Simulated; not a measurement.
# BiRb2NaF6, PBE: a self-consistent calculation at fixed positions

Program: an electronic-structure code (development build), plane waves with its own PAW datasets. The cell is strained, with displaced atoms. It was generated, and needn't be a real material.

## Input

Lengths are in Å, energies in eV and positions fractional. Keys for the starting density, mixing and convergence are left out.

```yaml
crystal:
  lattice:
    - [-0.028686, 4.523443, 4.583862]
    - [4.565834, 0.014696, 4.54048]
    - [4.548112, 4.462338, 0.032418]
  atoms:
    - { symbol: Bi, position: [0.014118, 0.008336, 0.998532] }
    - { symbol: Rb, position: [0.213039, 0.25969, 0.245417] }
    - { symbol: Rb, position: [0.747202, 0.769465, 0.753334] }
    - { symbol: Na, position: [0.502497, 0.500853, 0.491568] }
    - { symbol: F, position: [0.76957, 0.228508, 0.23384] }
    - { symbol: F, position: [0.216901, 0.772708, 0.236458] }
    - { symbol: F, position: [0.247255, 0.764051, 0.74237] }
    - { symbol: F, position: [0.756614, 0.232199, 0.780675] }
    - { symbol: F, position: [0.252972, 0.23005, 0.768607] }
    - { symbol: F, position: [0.726522, 0.794322, 0.247223] }
kpoints:
  mp_grid: { grid: [4, 4, 4], shift: [0.0, 0.0, 0.5] }
magnetization:
  spin_polarized: false
scf:
  occupations: { method: fermi_dirac }
  lower_state_search: "off"
hamiltonian:
  pseudopotentials: { kind: paw }
  xc: pbe
basis:
  ecutwfc: 420
```

## Result

- Free energy: -25276.3348 eV per cell, -2527.6335 eV per atom (its zero depends on the PAW datasets)
- Energy extrapolated to zero smearing: -25276.3348 eV per cell
- Valence electrons: 84
- k-points at the start of the run: 32
- Spin: not polarised

Electrons near each atom are the smooth valence density's integral over a sphere (radii in Å: Bi 1.40, Rb 1.40, Na 1.40, F 0.96). The spheres may overlap, only waves up to 11 Å⁻¹ are summed, and the values aren't ionic charges.

| Atom | Electrons |
|---|---|
| Bi 1 | 13.07 |
| Rb 2 | 7.44 |
| Rb 3 | 7.44 |
| Na 4 | 8.30 |
| F 5 | 6.73 |
| F 6 | 6.77 |
| F 7 | 6.69 |
| F 8 | 6.72 |
| F 9 | 6.73 |
| F 10 | 6.69 |

Long-wave Fourier components of the smooth valence density, as its integral over the cell times exp(-iG·r), in electrons:

| h k l | d, Å | Re | Im |
|---|---|---|---|
| 1 0 0 | 5.287 | 6.51 | -0.66 |
| 1 1 1 | 5.242 | 4.81 | -1.62 |
| 0 1 0 | 5.219 | 9.86 | -0.72 |
| 0 0 1 | 5.192 | 7.03 | -0.34 |
| 0 1 1 | 4.571 | 19.0 | -2.79 |
| 1 1 0 | 4.545 | 19.0 | -1.42 |
| 1 0 1 | 4.485 | 19.5 | -1.98 |
| 1 0 -1 | 3.227 | 12.8 | 1.50 |
| 2 1 1 | 3.220 | 12.7 | -1.49 |
| 1 2 1 | 3.220 | 13.2 | -1.07 |
| 1 -1 0 | 3.218 | 12.7 | 2.89 |
| 1 1 2 | 3.185 | 13.0 | -2.24 |
| 0 1 -1 | 3.166 | 13.3 | -2.48 |
| 1 -1 -1 | 2.764 | -2.81 | 0.06 |

This state isn't known to be the ground state.
